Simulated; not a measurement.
# F12Bi2Ag, PBE: a self-consistent calculation at fixed positions

Program: an electronic-structure code (development build), plane waves with its own PAW datasets. The cell matches entry 4331385 of the Crystallography Open Database, at 1.008 times its volume per atom.

## Input

Lengths are in Å, energies in eV and positions fractional. Keys for the starting density, mixing and convergence are left out.

```yaml
crystal:
  lattice:
    - [5.231143, 0.0, 0.0]
    - [2.356651, 5.072324, 0.0]
    - [0.16725, 2.298124, 8.655035]
  atoms:
    - { symbol: F, position: [0.323, 0.245, 0.223] }
    - { symbol: F, position: [0.677, 0.755, 0.777] }
    - { symbol: F, position: [0.134, 0.789, 0.286] }
    - { symbol: F, position: [0.866, 0.211, 0.714] }
    - { symbol: F, position: [0.682, 0.764, 0.126] }
    - { symbol: F, position: [0.318, 0.236, 0.874] }
    - { symbol: F, position: [0.771, 0.237, 0.37] }
    - { symbol: F, position: [0.229, 0.763, 0.63] }
    - { symbol: Bi, position: [0.7261, 0.01872, 0.22639] }
    - { symbol: Bi, position: [0.2739, 0.98128, 0.77361] }
    - { symbol: F, position: [0.684, 0.773, 0.427] }
    - { symbol: F, position: [0.316, 0.227, 0.573] }
    - { symbol: F, position: [0.8, 0.25, 0.048] }
    - { symbol: F, position: [0.2, 0.75, 0.952] }
    - { symbol: Ag, position: [0.5, 0.5, 0.5] }
kpoints:
  mp_grid: { grid: [4, 4, 2], shift: [0.0, 0.5, 0.5] }
magnetization:
  spin_polarized: false
scf:
  occupations: { method: fermi_dirac }
  lower_state_search: "off"
hamiltonian:
  pseudopotentials: { kind: paw }
  xc: pbe
basis:
  ecutwfc: 420
```

## Result

- Free energy: -42075.2842 eV per cell, -2805.0189 eV per atom (its zero depends on the PAW datasets)
- Energy extrapolated to zero smearing: -42075.2210 eV per cell
- Valence electrons: 133
- k-points at the start of the run: 16
- Spin: not polarised

Electrons near each atom are the smooth valence density's integral over a sphere (radii in Å: F 0.96, Bi 1.40, Ag 1.40). The spheres may overlap, only waves up to 11 Å⁻¹ are summed, and the values aren't ionic charges.

| Atom | Electrons |
|---|---|
| F 1 | 6.69 |
| F 2 | 6.69 |
| F 3 | 6.71 |
| F 4 | 6.71 |
| F 5 | 6.69 |
| F 6 | 6.69 |
| F 7 | 6.70 |
| F 8 | 6.70 |
| Bi 9 | 13.46 |
| Bi 10 | 13.46 |
| F 11 | 6.71 |
| F 12 | 6.71 |
| F 13 | 6.68 |
| F 14 | 6.68 |
| Ag 15 | 17.87 |

Long-wave Fourier components of the smooth valence density, as the integral over the cell of the density times exp(-iG·r), in electrons:

| h k l | d, Å | Re | Im |
|---|---|---|---|
| 0 0 1 | 8.655 | -13.4 | 0.00 |
| 0 1 0 | 4.902 | 13.5 | 0.00 |
| 0 1 1 | 4.830 | 15.2 | 0.00 |
| 1 0 0 | 4.723 | -20.7 | 0.00 |
| 1 1 0 | 4.502 | 14.8 | 0.00 |
| 0 0 2 | 4.327 | -10.6 | 0.00 |
| 1 0 -1 | 4.320 | -10.2 | 0.00 |
| 1 1 1 | 4.257 | 10.5 | 0.00 |
| 1 0 1 | 3.991 | 39.2 | 0.00 |
| 0 1 -1 | 3.862 | 16.2 | 0.00 |
| 1 1 -1 | 3.775 | -36.5 | 0.00 |
| 0 1 2 | 3.758 | -36.0 | 0.00 |
| 1 1 2 | 3.376 | 17.8 | 0.00 |
| 1 0 -2 | 3.351 | -15.2 | 0.00 |

This state isn't known to be the ground state.
